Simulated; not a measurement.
# SmNi2Si2, a composed functional: a self-consistent calculation at fixed positions

Program: an electronic-structure code (development build), plane waves with its own PAW datasets. The cell is disordered. It was generated, and needn't be a real material.

## Input

Lengths are in Å, energies in eV and positions fractional. Keys for the starting density, mixing and convergence are left out.

```yaml
crystal:
  lattice:
    - [4.05634, -0.384655, -1.06083]
    - [-0.833517, 4.959439, -0.418101]
    - [-0.093486, -0.122001, 4.184386]
  atoms:
    - { symbol: Sm, position: [0.372323, 0.725714, 0.577657] }
    - { symbol: Ni, position: [0.74625, 0.632677, 0.153639] }
    - { symbol: Ni, position: [0.815314, 0.187142, 0.049645] }
    - { symbol: Si, position: [0.372381, 0.181325, 0.273331] }
    - { symbol: Si, position: [0.172908, 0.196734, 0.717437] }
kpoints:
  mp_grid: { grid: [5, 4, 5], shift: [0.5, 0.0, 0.5] }
magnetization:
  spin_polarized: false
scf:
  occupations: { method: fermi_dirac, width: 0.0173 }
  lower_state_search: "off"
hamiltonian:
  pseudopotentials: { kind: paw }
  xc:
    exchange: { pbe: { weight: 1.0, kappa: 0.503, mu: 0.1488 } }
    correlation: { pbe: { weight: 1.0, beta: 0.034 } }
basis:
  ecutwfc: 420
```

## Result

- Free energy: -21059.1809 eV per cell, -4211.8362 eV per atom (its zero depends on the PAW datasets)
- Energy extrapolated to zero smearing: -21059.1635 eV per cell
- Valence electrons: 60
- k-points at the start of the run: 51
- Spin: not polarised

Electrons near each atom are the smooth valence density's integral over a sphere (radii in Å: Sm 1.40, Ni 1.38, Si 1.40). The spheres may overlap, only waves up to 11 Å⁻¹ are summed, and the values aren't ionic charges.

| Atom | Electrons |
|---|---|
| Sm 1 | 14.00 |
| Ni 2 | 17.62 |
| Ni 3 | 17.97 |
| Si 4 | 3.84 |
| Si 5 | 3.73 |

Long-wave Fourier components of the smooth valence density, as its integral over the cell times exp(-iG·r), in electrons:

| h k l | d, Å | Re | Im |
|---|---|---|---|
| 0 1 0 | 4.832 | -4.60 | 4.56 |
| 0 0 1 | 3.965 | 12.8 | -12.1 |
| 1 0 0 | 3.904 | -2.27 | 18.1 |
| 1 -1 0 | 3.537 | -2.98 | 7.69 |
| 0 1 -1 | 3.379 | 0.59 | -20.0 |
| 1 0 -1 | 3.337 | -8.09 | 30.1 |
| 1 -1 -1 | 2.851 | 9.36 | 5.74 |
| 0 1 1 | 2.825 | 1.36 | -7.78 |
| 1 1 0 | 2.703 | 8.55 | -13.9 |
| 1 1 -1 | 2.651 | 6.15 | -8.03 |
| 1 -1 1 | 2.469 | -6.18 | -7.59 |
| 1 0 1 | 2.435 | 24.4 | 19.1 |
| 0 2 0 | 2.416 | -16.6 | -23.1 |
| 1 -2 0 | 2.357 | -16.7 | -2.33 |

This state isn't known to be the ground state.
